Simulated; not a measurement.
# YGaLi2F8, PBE: a self-consistent calculation at fixed positions

Program: an electronic-structure code (development build), plane waves with its own PAW datasets. The cell is a crystal's, with a point defect. It was generated, and needn't be a real material.

## Input

Lengths are in Å, energies in eV and positions fractional. Keys for the starting density, mixing and convergence are left out.

```yaml
crystal:
  lattice:
    - [0.032978, 5.146109, 0.003319]
    - [5.126314, 0.032978, -0.012459]
    - [2.592603, 2.586092, -5.348551]
  atoms:
    - { symbol: "Y", position: [0.493717, 0.497229, 0.000727] }
    - { symbol: Ga, position: [0.254661, 0.734193, 0.506654] }
    - { symbol: Li, position: [0.992997, 0.005263, 0.988385] }
    - { symbol: Li, position: [0.766397, 0.248097, 0.497774] }
    - { symbol: F, position: [0.229161, 0.328554, 0.845857] }
    - { symbol: F, position: [0.08662, 0.174818, 0.354166] }
    - { symbol: F, position: [0.898308, 0.840152, 0.853119] }
    - { symbol: F, position: [0.569181, 0.484175, 0.343178] }
    - { symbol: F, position: [0.516351, 0.935359, 0.623808] }
    - { symbol: F, position: [0.690835, 0.066582, 0.14907] }
    - { symbol: F, position: [0.800145, 0.435634, 0.647415] }
    - { symbol: F, position: [0.176625, 0.770141, 0.148708] }
kpoints:
  mp_grid: { grid: [4, 4, 4], shift: [0.0, 0.5, 0.5] }
magnetization:
  spin_polarized: false
scf:
  occupations: { method: fermi_dirac }
  lower_state_search: "off"
hamiltonian:
  pseudopotentials: { kind: paw }
  xc: pbe
basis:
  ecutwfc: 420
```

## Result

- Free energy: -14520.1031 eV per cell, -1210.0086 eV per atom (its zero depends on the PAW datasets)
- Energy extrapolated to zero smearing: -14520.1031 eV per cell
- Valence electrons: 86
- k-points at the start of the run: 32
- Spin: not polarised

Electrons near each atom are the smooth valence density's integral over a sphere (radii in Å: Y 1.40, Ga 1.40, Li 1.40, F 0.96). The spheres may overlap, only waves up to 11 Å⁻¹ are summed, and the values aren't ionic charges.

| Atom | Electrons |
|---|---|
| Y 1 | 8.70 |
| Ga 2 | 11.21 |
| Li 3 | 6.51 |
| Li 4 | 5.80 |
| F 5 | 6.69 |
| F 6 | 6.69 |
| F 7 | 6.70 |
| F 8 | 6.68 |
| F 9 | 6.67 |
| F 10 | 6.71 |
| F 11 | 6.69 |
| F 12 | 6.69 |

Long-wave Fourier components of the smooth valence density, as its integral over the cell times exp(-iG·r), in electrons:

| h k l | d, Å | Re | Im |
|---|---|---|---|
| 0 0 1 | 5.344 | -3.65 | -0.22 |
| 1 0 0 | 4.639 | -3.42 | -4.52 |
| 1 0 1 | 4.634 | -0.82 | 5.44 |
| 0 1 1 | 4.631 | -0.64 | -5.05 |
| 0 1 0 | 4.613 | -2.48 | 5.14 |
| 1 1 1 | 3.655 | -2.77 | 1.86 |
| 1 -1 0 | 3.608 | -0.96 | 2.56 |
| 1 1 2 | 3.021 | 15.9 | -1.69 |
| 1 1 0 | 3.013 | 17.8 | 1.12 |
| 1 -1 -1 | 2.997 | 17.4 | -0.06 |
| 1 -1 1 | 2.985 | 19.3 | 0.86 |
| 0 1 2 | 2.932 | 6.44 | 0.90 |
| 1 0 -1 | 2.931 | 5.32 | 0.91 |
| 1 0 2 | 2.927 | 2.71 | 0.96 |

This state isn't known to be the ground state.
